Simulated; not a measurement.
# Bi2K6, a composed functional: a self-consistent calculation at fixed positions

Program: an electronic-structure code (development build), plane waves with its own PAW datasets. The cell is strained, with displaced atoms. It was generated, and needn't be a real material.

## Input

Lengths are in Å, energies in eV and positions fractional. Keys for the starting density, mixing and convergence are left out.

```yaml
crystal:
  lattice:
    - [3.115666, 5.392904, -0.004456]
    - [-3.109863, 5.389554, 0.010579]
    - [-0.026607, 0.006256, 11.00742]
  atoms:
    - { symbol: Bi, position: [0.331767, 0.324488, 0.257259] }
    - { symbol: Bi, position: [0.683304, 0.685871, 0.749253] }
    - { symbol: K, position: [0.020369, 0.968514, 0.233167] }
    - { symbol: K, position: [0.001702, 0.001307, 0.749299] }
    - { symbol: K, position: [0.313782, 0.339204, 0.576375] }
    - { symbol: K, position: [0.659293, 0.656656, 0.073845] }
    - { symbol: K, position: [0.312989, 0.355322, 0.919663] }
    - { symbol: K, position: [0.63285, 0.670451, 0.408948] }
kpoints:
  mp_grid: { grid: [4, 4, 2], shift: [0.0, 0.0, 0.5] }
magnetization:
  spin_polarized: false
scf:
  occupations: { method: fermi_dirac }
  lower_state_search: "off"
hamiltonian:
  pseudopotentials: { kind: paw }
  xc:
    exchange: { pbe: { weight: 1.0, kappa: 0.844, mu: 0.1345 } }
    correlation: pbe
basis:
  ecutwfc: 420
```

## Result

- Free energy: -33591.0860 eV per cell, -4198.8858 eV per atom (its zero depends on the PAW datasets)
- Energy extrapolated to zero smearing: -33591.0743 eV per cell
- Valence electrons: 84
- k-points at the start of the run: 16
- Spin: not polarised

Electrons near each atom are the smooth valence density's integral over a sphere (radii in Å: Bi 1.40, K 1.40). The spheres may overlap, only waves up to 11 Å⁻¹ are summed, and the values aren't ionic charges.

| Atom | Electrons |
|---|---|
| Bi 1 | 12.87 |
| Bi 2 | 12.86 |
| K 3 | 7.84 |
| K 4 | 7.84 |
| K 5 | 7.82 |
| K 6 | 7.82 |
| K 7 | 7.82 |
| K 8 | 7.82 |

Long-wave Fourier components of the smooth valence density, as the integral over the cell of the density times exp(-iG·r), in electrons:

| h k l | d, Å | Re | Im |
|---|---|---|---|
| 0 0 1 | 11.007 | 0.48 | -0.30 |
| 0 0 2 | 5.504 | -23.9 | 0.44 |
| 1 0 0 | 5.394 | -11.1 | -2.30 |
| 1 1 0 | 5.391 | -13.9 | 0.40 |
| 0 1 0 | 5.389 | -11.9 | 2.20 |
| 1 0 -1 | 4.851 | 11.9 | -1.44 |
| 0 1 1 | 4.849 | -8.85 | 1.64 |
| 1 1 1 | 4.844 | 8.07 | -2.67 |
| 1 1 -1 | 4.840 | -6.13 | 2.11 |
| 1 0 1 | 4.837 | -8.76 | 3.95 |
| 0 1 -1 | 4.831 | 8.53 | 0.40 |
| 0 1 2 | 3.860 | -10.4 | -3.84 |
| 1 0 -2 | 3.859 | -10.2 | 1.98 |
| 1 1 2 | 3.853 | -5.97 | -2.56 |

This state isn't known to be the ground state.
